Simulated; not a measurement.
# As2Mn2Na2Ba2I2F2, revPBE: a self-consistent calculation at fixed positions

Program: an electronic-structure code (development build), plane waves with its own PAW datasets. The cell is a stack of two films. It was generated, and needn't be a real material.

## Input

Lengths are in Å, energies in eV and positions fractional. Keys for the starting density, mixing and convergence are left out.

```yaml
crystal:
  lattice:
    - [4.492432, -0.030996, 0.015107]
    - [0.052613, -7.257146, -0.116103]
    - [0.03277, 0.148372, 10.02832]
  atoms:
    - { symbol: As, position: [0.408707, 0.043283, 0.09928] }
    - { symbol: As, position: [0.903151, 0.59598, 0.300035] }
    - { symbol: Mn, position: [0.895816, 0.822493, 0.106189], spin: 4.5 }
    - { symbol: Mn, position: [0.415197, 0.810802, 0.293807], spin: 4.5 }
    - { symbol: Na, position: [0.439769, 0.481075, 0.087336] }
    - { symbol: Na, position: [0.885159, 0.165202, 0.303229] }
    - { symbol: Ba, position: [0.27037, 0.805741, 0.832902] }
    - { symbol: Ba, position: [0.757564, 0.468712, 0.586597] }
    - { symbol: I, position: [0.253907, 0.305314, 0.844062] }
    - { symbol: I, position: [0.766471, 0.9895, 0.580552] }
    - { symbol: F, position: [0.77828, 0.633957, 0.824253] }
    - { symbol: F, position: [0.285269, 0.643102, 0.57206] }
kpoints:
  mp_grid: { grid: [4, 3, 2], shift: [0.0, 0.0, 0.0] }
magnetization:
  spin_polarized: true
scf:
  occupations: { method: fermi_dirac }
hamiltonian:
  pseudopotentials: { kind: paw }
  xc: revpbe
basis:
  ecutwfc: 420
```

## Result

- Free energy: -49082.7746 eV per cell, -4090.2312 eV per atom (its zero depends on the PAW datasets)
- Energy extrapolated to zero smearing: -49082.7710 eV per cell
- Valence electrons: 146
- k-points at the start of the run: 14
- Spin: collinear
- Total spin moment of the cell: about 0.0 μB

Electrons near each atom are the smooth valence density's integral over a sphere (radii in Å: As 1.40, Mn 1.40, Na 1.40, Ba 1.40, I 1.40, F 0.96). The spheres may overlap, only waves up to 11 Å⁻¹ are summed, and the values aren't ionic charges. The spin moments are the program's own, from other spheres that don't overlap.

| Atom | Electrons | Spin moment, μB |
|---|---|---|
| As 1 | 14.01 | 0.02 |
| As 2 | 14.06 | -0.01 |
| Mn 3 | 13.98 | 3.91 |
| Mn 4 | 13.90 | -4.03 |
| Na 5 | 8.28 | 0.00 |
| Na 6 | 8.24 | 0.00 |
| Ba 7 | 7.38 | 0.01 |
| Ba 8 | 7.39 | 0.00 |
| I 9 | 15.19 | 0.01 |
| I 10 | 15.15 | -0.01 |
| F 11 | 6.70 | 0.01 |
| F 12 | 6.69 | -0.01 |

Long-wave Fourier components of the smooth valence density, as its integral over the cell times exp(-iG·r), in electrons:

| h k l | d, Å | Re | Im |
|---|---|---|---|
| 0 0 1 | 10.024 | 7.81 | -14.9 |
| 0 1 0 | 7.254 | 5.45 | 24.2 |
| 0 1 -1 | 5.965 | -14.3 | 5.18 |
| 0 1 1 | 5.793 | 19.1 | -13.8 |
| 0 0 2 | 5.012 | -15.0 | -11.7 |
| 1 0 0 | 4.492 | -2.11 | 3.89 |
| 0 1 -2 | 4.184 | 0.54 | 12.9 |
| 1 0 1 | 4.110 | -0.74 | -21.8 |
| 1 0 -1 | 4.089 | -16.8 | -20.1 |
| 0 1 2 | 4.065 | 15.3 | -26.2 |
| 1 1 0 | 3.844 | -15.5 | 6.43 |
| 1 -1 0 | 3.795 | 2.45 | 1.28 |
| 0 2 0 | 3.627 | 3.43 | -2.10 |
| 1 1 -1 | 3.602 | -6.96 | 3.77 |

This state isn't known to be the ground state.
